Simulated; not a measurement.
# Cl7Tl2, a composed functional: a self-consistent calculation at fixed positions

Program: an electronic-structure code (development build), plane waves with its own PAW datasets. The cell is disordered. It was generated, and needn't be a real material.

## Input

Lengths are in Å, energies in eV and positions fractional. Keys for the starting density, mixing and convergence are left out.

```yaml
crystal:
  lattice:
    - [6.775986, 0.968524, -0.022453]
    - [0.786037, 6.534529, 0.26977]
    - [-0.286857, -0.210874, 6.079319]
  atoms:
    - { symbol: Cl, position: [0.312915, 0.501112, 0.667808] }
    - { symbol: Tl, position: [0.113607, 0.826318, 0.163051] }
    - { symbol: Tl, position: [0.62277, 0.180053, 0.30278] }
    - { symbol: Cl, position: [0.958129, 0.444545, 0.424456] }
    - { symbol: Cl, position: [0.930186, 0.847805, 0.652518] }
    - { symbol: Cl, position: [0.558339, 0.718142, 0.423849] }
    - { symbol: Cl, position: [0.148024, 0.312639, 0.02496] }
    - { symbol: Cl, position: [0.283521, 0.029499, 0.671857] }
    - { symbol: Cl, position: [0.740917, 0.380071, 0.808482] }
kpoints:
  mp_grid: { grid: [3, 3, 3], shift: [0.0, 0.0, 0.0] }
magnetization:
  spin_polarized: false
scf:
  occupations: { method: tetrahedron }
  lower_state_search: "off"
hamiltonian:
  pseudopotentials: { kind: paw }
  xc: { exchange: { slater: 0.62, rpw86: 0.38 }, correlation: pbe }
basis:
  ecutwfc: 420
```

## Result

- Free energy: -29827.5262 eV per cell, -3314.1696 eV per atom (its zero depends on the PAW datasets)
- Valence electrons: 75
- k-points at the start of the run: 14
- Spin: not polarised

Electrons near each atom are the smooth valence density's integral over a sphere (radii in Å: Cl 1.28, Tl 1.40). The spheres may overlap, only waves up to 11 Å⁻¹ are summed, and the values aren't ionic charges.

| Atom | Electrons |
|---|---|
| Cl 1 | 5.88 |
| Tl 2 | 11.06 |
| Tl 3 | 11.05 |
| Cl 4 | 5.91 |
| Cl 5 | 5.96 |
| Cl 6 | 5.95 |
| Cl 7 | 5.92 |
| Cl 8 | 5.91 |
| Cl 9 | 5.92 |

Long-wave Fourier components of the smooth valence density, as its integral over the cell times exp(-iG·r), in electrons:

| h k l | d, Å | Re | Im |
|---|---|---|---|
| 1 0 0 | 6.602 | 5.76 | -3.46 |
| 0 1 0 | 6.363 | -0.40 | -2.12 |
| 0 0 1 | 6.080 | -9.54 | -4.91 |
| 1 1 0 | 5.321 | 7.00 | 4.92 |
| 1 0 -1 | 4.605 | 3.84 | -7.61 |
| 0 1 1 | 4.430 | 1.67 | -9.08 |
| 0 1 -1 | 4.362 | 0.73 | 1.90 |
| 1 0 1 | 4.350 | 10.8 | -6.11 |
| 1 -1 0 | 4.084 | -7.31 | -9.65 |
| 1 1 -1 | 4.071 | -2.74 | 3.39 |
| 1 1 1 | 3.940 | 9.83 | -2.57 |
| 1 -1 -1 | 3.463 | 3.35 | -13.7 |
| 1 -1 1 | 3.321 | -0.63 | 7.48 |
| 2 0 0 | 3.301 | -1.20 | -12.5 |

This state isn't known to be the ground state.
